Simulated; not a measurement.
# Br6SnCs2, r2SCAN: a self-consistent calculation at fixed positions

Program: an electronic-structure code (development build), plane waves with its own PAW datasets. The cell is a slab in vacuum. It was generated, and needn't be a real material.

## Input

Lengths are in Å, energies in eV and positions fractional. Keys for the starting density, mixing and convergence are left out.

```yaml
crystal:
  lattice:
    - [7.632755, 0.0, 0.0]
    - [3.711527, 6.663298, 0.0]
    - [0.0, 0.0, 20.30378166]
  atoms:
    - { symbol: Br, position: [0.343745, 0.825875, 0.41864122] }
    - { symbol: Br, position: [0.461603, 0.51244, 0.58135878] }
    - { symbol: Br, position: [0.015656, 0.479459, 0.57243238] }
    - { symbol: Br, position: [0.838097, 0.816049, 0.43116696] }
    - { symbol: Br, position: [0.834107, 0.325468, 0.42375197] }
    - { symbol: Br, position: [0.515209, 0.98633, 0.56784896] }
    - { symbol: Sn, position: [0.680598, 0.619162, 0.50000743] }
    - { symbol: Cs, position: [0.33562, 0.314033, 0.4198342] }
    - { symbol: Cs, position: [0.998211, 0.991215, 0.56134378] }
kpoints:
  mp_grid: { grid: [3, 3, 1], shift: [0.0, 0.5, 0.0] }
magnetization:
  spin_polarized: false
scf:
  occupations: { method: fermi_dirac, width: 0.0322 }
  lower_state_search: "off"
hamiltonian:
  pseudopotentials: { kind: paw }
  xc: r2scan
efield:
  axis: 3
  dipole_correction: true
basis:
  ecutwfc: 500
```

## Result

- Free energy: -34179.5635 eV per cell, -3797.7293 eV per atom (its zero depends on the PAW datasets)
- Energy extrapolated to zero smearing: -34179.5635 eV per cell
- Valence electrons: 74
- k-points at the start of the run: 5
- Spin: not polarised

Electrons near each atom are the smooth valence density's integral over a sphere (radii in Å: Br 1.40, Sn 1.40, Cs 1.40). The spheres may overlap, only waves up to 11 Å⁻¹ are summed, and the values aren't ionic charges.

| Atom | Electrons |
|---|---|
| Br 1 | 6.06 |
| Br 2 | 6.03 |
| Br 3 | 6.06 |
| Br 4 | 6.09 |
| Br 5 | 6.12 |
| Br 6 | 6.05 |
| Sn 7 | 12.00 |
| Cs 8 | 6.67 |
| Cs 9 | 6.68 |

Long-wave Fourier components of the smooth valence density, as its integral over the cell times exp(-iG·r), in electrons:

| h k l | d, Å | Re | Im |
|---|---|---|---|
| 0 0 1 | 20.304 | -66.3 | -1.08 |
| 0 0 2 | 10.152 | 46.2 | 1.41 |
| 0 0 3 | 6.768 | -21.1 | -0.70 |
| 1 0 0 | 6.668 | -4.77 | 8.91 |
| 0 1 0 | 6.663 | -8.01 | 8.11 |
| 1 1 0 | 6.578 | -4.31 | -9.91 |
| 1 0 1 | 6.335 | 4.22 | -8.81 |
| 1 0 -1 | 6.335 | 4.38 | -9.73 |
| 0 1 1 | 6.331 | 6.82 | -8.37 |
| 0 1 -1 | 6.331 | 8.23 | -7.80 |
| 1 1 1 | 6.258 | 3.57 | 10.6 |
| 1 1 -1 | 6.258 | 4.94 | 9.06 |
| 1 0 2 | 5.573 | -3.23 | 9.29 |
| 1 0 -2 | 5.573 | -3.08 | 10.9 |

This state isn't known to be the ground state.
